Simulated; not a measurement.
# Ni2Bi2AsSbF10, r2SCAN: a self-consistent calculation at fixed positions

Program: an electronic-structure code (development build), plane waves with its own PAW datasets. The cell is a crystal's, with a point defect. It was generated, and needn't be a real material.

## Input

Lengths are in Å, energies in eV and positions fractional. Keys for the starting density, mixing and convergence are left out.

```yaml
crystal:
  lattice:
    - [7.012905, -0.001598, 0.012222]
    - [-2.576724, 6.67113, 0.00335]
    - [-0.506206, -1.973903, 5.101241]
  atoms:
    - { symbol: Ni, position: [0.349955, 0.710052, 0.818059] }
    - { symbol: Ni, position: [0.630302, 0.261315, 0.153332] }
    - { symbol: Bi, position: [0.246126, 0.975919, 0.404763] }
    - { symbol: Bi, position: [0.760007, 0.02214, 0.58005] }
    - { symbol: As, position: [0.171942, 0.391312, 0.146045] }
    - { symbol: Sb, position: [0.795466, 0.604685, 0.83105] }
    - { symbol: F, position: [0.500972, 0.065167, 0.766876] }
    - { symbol: F, position: [0.500196, 0.953814, 0.230745] }
    - { symbol: F, position: [0.231041, 0.632745, 0.416189] }
    - { symbol: F, position: [0.773989, 0.372908, 0.566848] }
    - { symbol: F, position: [0.237606, 0.432327, 0.853205] }
    - { symbol: F, position: [0.753679, 0.568361, 0.126362] }
    - { symbol: F, position: [0.925013, 0.219017, 0.08987] }
    - { symbol: F, position: [0.081199, 0.791498, 0.905831] }
    - { symbol: F, position: [0.338934, 0.285972, 0.284168] }
    - { symbol: F, position: [0.636897, 0.728011, 0.736842] }
kpoints:
  mp_grid: { grid: [3, 3, 4], shift: [0.0, 0.5, 0.0] }
magnetization:
  spin_polarized: false
scf:
  occupations: { method: gaussian, width: 0.0712 }
  lower_state_search: "off"
hamiltonian:
  pseudopotentials: { kind: paw }
  xc: r2scan
total_charge: -1
basis:
  ecutwfc: 500
```

## Result

- Free energy: -55946.5792 eV per cell, -3496.6612 eV per atom (its zero depends on the PAW datasets)
- Energy extrapolated to zero smearing: -55946.5606 eV per cell
- Valence electrons: 167
- k-points at the start of the run: 19
- Spin: not polarised

Electrons near each atom are the smooth valence density's integral over a sphere (radii in Å: Ni 1.38, Bi 1.40, As 1.40, Sb 1.40, F 0.96). The spheres may overlap, only waves up to 11 Å⁻¹ are summed, and the values aren't ionic charges.

| Atom | Electrons |
|---|---|
| Ni 1 | 17.56 |
| Ni 2 | 17.42 |
| Bi 3 | 12.79 |
| Bi 4 | 12.83 |
| As 5 | 16.00 |
| Sb 6 | 14.85 |
| F 7 | 6.77 |
| F 8 | 6.78 |
| F 9 | 6.83 |
| F 10 | 6.88 |
| F 11 | 6.82 |
| F 12 | 6.90 |
| F 13 | 6.88 |
| F 14 | 6.82 |
| F 15 | 6.79 |
| F 16 | 6.91 |

Long-wave Fourier components of the smooth valence density, as its integral over the cell times exp(-iG·r), in electrons:

| h k l | d, Å | Re | Im |
|---|---|---|---|
| 1 0 0 | 6.375 | -17.2 | -1.55 |
| 0 1 0 | 6.224 | -8.81 | -1.43 |
| 1 -1 0 | 5.790 | -27.0 | 2.65 |
| 0 0 1 | 5.104 | 16.8 | 1.19 |
| 0 1 -1 | 4.906 | 16.8 | 0.63 |
| 1 0 -1 | 4.507 | 12.8 | 2.00 |
| 1 -1 1 | 4.105 | -11.9 | 1.58 |
| 1 1 0 | 3.753 | 1.18 | 1.96 |
| 1 1 -1 | 3.702 | -12.1 | -2.56 |
| 1 0 1 | 3.610 | -7.12 | -1.14 |
| 1 -1 -1 | 3.602 | 13.0 | -1.75 |
| 2 -1 0 | 3.470 | 40.3 | 4.91 |
| 1 -2 0 | 3.396 | -10.5 | -5.66 |
| 0 1 1 | 3.393 | -61.2 | -5.69 |

This state isn't known to be the ground state.
